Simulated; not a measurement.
# Tm2O2I2, PBE: a self-consistent calculation at fixed positions

Program: an electronic-structure code (development build), plane waves with its own PAW datasets. The cell is strained, with displaced atoms. It was generated, and needn't be a real material.

## Input

Lengths are in Å, energies in eV and positions fractional. Keys for the starting density, mixing and convergence are left out.

```yaml
crystal:
  lattice:
    - [3.955001, 0.132175, -0.044372]
    - [0.132175, 3.827163, -0.099965]
    - [-0.104626, -0.235708, 9.079776]
  atoms:
    - { symbol: Tm, position: [0.984055, 0.482729, 0.129225] }
    - { symbol: Tm, position: [0.541396, 0.019638, 0.881999] }
    - { symbol: O, position: [0.975696, 0.046852, 0.003434] }
    - { symbol: O, position: [0.537736, 0.54628, 0.987066] }
    - { symbol: I, position: [0.01715, 0.473966, 0.688618] }
    - { symbol: I, position: [0.466109, 0.982824, 0.316311] }
kpoints:
  mp_grid: { grid: [5, 5, 2], shift: [0.5, 0.0, 0.0] }
magnetization:
  spin_polarized: false
scf:
  occupations: { method: fermi_dirac }
  lower_state_search: "off"
hamiltonian:
  pseudopotentials: { kind: paw }
  xc: pbe
basis:
  ecutwfc: 420
```

## Result

- Free energy: -41990.9982 eV per cell, -6998.4997 eV per atom (its zero depends on the PAW datasets)
- Energy extrapolated to zero smearing: -41990.5812 eV per cell
- Valence electrons: 92
- k-points at the start of the run: 26
- Spin: not polarised

Electrons near each atom are the smooth valence density's integral over a sphere (radii in Å: Tm 1.40, O 0.95, I 1.40). The spheres may overlap, only waves up to 11 Å⁻¹ are summed, and the values aren't ionic charges.

| Atom | Electrons |
|---|---|
| Tm 1 | 21.08 |
| Tm 2 | 21.15 |
| O 3 | 5.78 |
| O 4 | 5.74 |
| I 5 | 15.15 |
| I 6 | 15.17 |

Long-wave Fourier components of the smooth valence density, as its integral over the cell times exp(-iG·r), in electrons:

| h k l | d, Å | Re | Im |
|---|---|---|---|
| 0 0 1 | 9.069 | 30.2 | -0.53 |
| 0 0 2 | 4.535 | -7.00 | 1.16 |
| 1 0 0 | 3.947 | 0.81 | 4.46 |
| 0 1 0 | 3.817 | 0.04 | -4.76 |
| 1 0 -1 | 3.646 | 2.81 | 10.9 |
| 1 0 1 | 3.593 | -3.06 | 4.85 |
| 0 1 -1 | 3.584 | -2.40 | -4.84 |
| 0 1 1 | 3.456 | 3.26 | -0.29 |
| 0 0 3 | 3.023 | 6.19 | 2.25 |
| 1 0 -2 | 3.007 | -0.83 | 50.4 |
| 0 1 -2 | 2.996 | 4.61 | -44.3 |
| 1 0 2 | 2.948 | -4.33 | -41.2 |
| 0 1 2 | 2.849 | 0.67 | 43.4 |
| 1 1 0 | 2.841 | -39.6 | -3.86 |

This state isn't known to be the ground state.
